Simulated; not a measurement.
# F6CuSn, r2SCAN +U: a self-consistent calculation at fixed positions

Program: an electronic-structure code (development build), plane waves with its own PAW datasets. The cell matches entry 1537437 of the Crystallography Open Database, at 1.026 times its volume per atom.

## Input

Lengths are in Å, energies in eV and positions fractional. Keys for the starting density, mixing and convergence are left out.

```yaml
crystal:
  lattice:
    - [2.5869032, 1.49354579, 4.64600756]
    - [-2.5869032, 1.49354579, 4.64600756]
    - [0.0, -2.98710167, 4.64600756]
  atoms:
    - { symbol: F, position: [0.421, 0.809, 0.019] }
    - { symbol: F, position: [0.019, 0.421, 0.809] }
    - { symbol: F, position: [0.809, 0.019, 0.421] }
    - { symbol: F, position: [0.579, 0.191, 0.981] }
    - { symbol: F, position: [0.981, 0.579, 0.191] }
    - { symbol: F, position: [0.191, 0.981, 0.579] }
    - { symbol: Cu, position: [0.5, 0.5, 0.5] }
    - { symbol: Sn, position: [0.0, 0.0, 0.0] }
kpoints:
  mp_grid: { grid: [4, 4, 4], shift: [0.5, 0.5, 0.5] }
magnetization:
  spin_polarized: true
scf:
  occupations: { method: gaussian, width: 0.0106 }
hamiltonian:
  pseudopotentials: { kind: paw }
  xc: r2scan
  hubbard:
    projectors: all-electron-ortho-atomic
    sites: [{ species: Cu, l: d, u_eff: 3.33 }]
basis:
  ecutwfc: 500
```

## Result

- Free energy: -17527.2692 eV per cell, -2190.9086 eV per atom (its zero depends on the PAW datasets)
- Energy extrapolated to zero smearing: -17527.2692 eV per cell
- Valence electrons: 75
- k-points at the start of the run: 32 (the crystal's symmetry wasn't imposed)
- Spin: collinear
- Total spin moment of the cell: about 1.0 μB

Electrons near each atom are the smooth valence density's integral over a sphere (radii in Å: F 0.96, Cu 1.40, Sn 1.40). The spheres may overlap, only waves up to 11 Å⁻¹ are summed, and the values aren't ionic charges. The spin moments are the program's own, from other spheres that don't overlap.

| Atom | Electrons | Spin moment, μB |
|---|---|---|
| F 1 | 6.73 | 0.01 |
| F 2 | 6.72 | 0.05 |
| F 3 | 6.73 | 0.01 |
| F 4 | 6.73 | 0.01 |
| F 5 | 6.72 | 0.05 |
| F 6 | 6.73 | 0.01 |
| Cu 7 | 17.43 | 0.86 |
| Sn 8 | 12.84 | 0.00 |

Eigenvalues of the Hubbard occupation matrices (spin up; spin down):

- Cu 7 3d: 0.99 0.99 0.99 0.99 0.99; 0.16 0.99 0.99 0.99 1.00

Long-wave Fourier components of the smooth valence density, as its integral over the cell times exp(-iG·r), in electrons:

| h k l | d, Å | Re | Im |
|---|---|---|---|
| 1 1 1 | 4.646 | -5.69 | 0.00 |
| 0 0 1 | 4.266 | -0.03 | 0.00 |
| 0 1 0 | 4.266 | 0.02 | 0.00 |
| 1 0 0 | 4.266 | -0.06 | 0.00 |
| 0 1 1 | 3.769 | 20.7 | 0.00 |
| 1 0 1 | 3.769 | 20.6 | 0.00 |
| 1 1 0 | 3.769 | 20.7 | 0.00 |
| 1 1 2 | 2.751 | 24.7 | 0.00 |
| 1 2 1 | 2.751 | 24.7 | 0.00 |
| 2 1 1 | 2.751 | 24.8 | 0.00 |
| 1 -1 0 | 2.587 | 7.07 | 0.00 |
| 0 1 -1 | 2.587 | 7.08 | 0.00 |
| 1 0 -1 | 2.587 | 7.11 | 0.00 |
| 1 2 2 | 2.367 | -10.7 | 0.00 |

This state isn't known to be the ground state.
